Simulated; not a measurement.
# K2TeBr6Cl, PBE: a self-consistent calculation at fixed positions

Program: an electronic-structure code (development build), plane waves with its own PAW datasets. The cell is a crystal's, with a point defect. It was generated, and needn't be a real material.

## Input

Lengths are in Å, energies in eV and positions fractional. Keys for the starting density, mixing and convergence are left out.

```yaml
crystal:
  lattice:
    - [0.036909, 5.146383, 5.378072]
    - [5.327651, -0.175582, 5.590563]
    - [5.301856, 5.333079, -0.149787]
  atoms:
    - { symbol: K, position: [0.263639, 0.246503, 0.240902] }
    - { symbol: K, position: [0.7695, 0.745206, 0.749884] }
    - { symbol: Te, position: [0.987329, 0.007924, 0.985741] }
    - { symbol: Br, position: [0.742589, 0.249017, 0.255324] }
    - { symbol: Br, position: [0.2451, 0.766199, 0.217305] }
    - { symbol: Br, position: [0.263775, 0.738383, 0.754235] }
    - { symbol: Br, position: [0.769376, 0.240861, 0.752208] }
    - { symbol: Br, position: [0.23746, 0.222853, 0.757099] }
    - { symbol: Br, position: [0.756541, 0.736354, 0.252718] }
    - { symbol: Cl, position: [0.522822, 0.429976, 0.554802] }
kpoints:
  mp_grid: { grid: [3, 3, 3], shift: [0.5, 0.5, 0.0] }
magnetization:
  spin_polarized: false
scf:
  occupations: { method: fermi_dirac }
  lower_state_search: "off"
hamiltonian:
  pseudopotentials: { kind: paw }
  xc: pbe
basis:
  ecutwfc: 420
```

## Result

- Free energy: -27840.5856 eV per cell, -2784.0586 eV per atom (its zero depends on the PAW datasets)
- Energy extrapolated to zero smearing: -27840.5312 eV per cell
- Valence electrons: 83
- k-points at the start of the run: 14
- Spin: not polarised

Electrons near each atom are the smooth valence density's integral over a sphere (radii in Å: K 1.40, Te 1.40, Br 1.40, Cl 1.28). The spheres may overlap, only waves up to 11 Å⁻¹ are summed, and the values aren't ionic charges.

| Atom | Electrons |
|---|---|
| K 1 | 7.77 |
| K 2 | 7.77 |
| Te 3 | 14.12 |
| Br 4 | 6.07 |
| Br 5 | 6.10 |
| Br 6 | 6.07 |
| Br 7 | 6.28 |
| Br 8 | 6.11 |
| Br 9 | 6.04 |
| Cl 10 | 6.25 |

Long-wave Fourier components of the smooth valence density, as its integral over the cell times exp(-iG·r), in electrons:

| h k l | d, Å | Re | Im |
|---|---|---|---|
| 0 1 0 | 6.377 | 9.25 | -3.02 |
| 0 0 1 | 6.338 | 9.84 | 3.21 |
| 1 1 1 | 6.114 | 9.47 | 2.03 |
| 1 0 0 | 6.059 | 8.70 | 1.81 |
| 1 1 0 | 5.550 | 15.3 | 1.07 |
| 1 0 1 | 5.319 | 14.5 | -0.55 |
| 0 1 1 | 5.296 | 14.9 | 1.98 |
| 0 1 -1 | 3.974 | 18.5 | 1.91 |
| 1 2 1 | 3.854 | 19.3 | 0.05 |
| 1 0 -1 | 3.809 | 19.0 | -2.40 |
| 1 1 2 | 3.758 | 18.9 | 0.34 |
| 1 -1 0 | 3.748 | 18.4 | -2.77 |
| 2 1 1 | 3.718 | 18.9 | -1.62 |
| 1 2 0 | 3.393 | 6.70 | -3.27 |

This state isn't known to be the ground state.
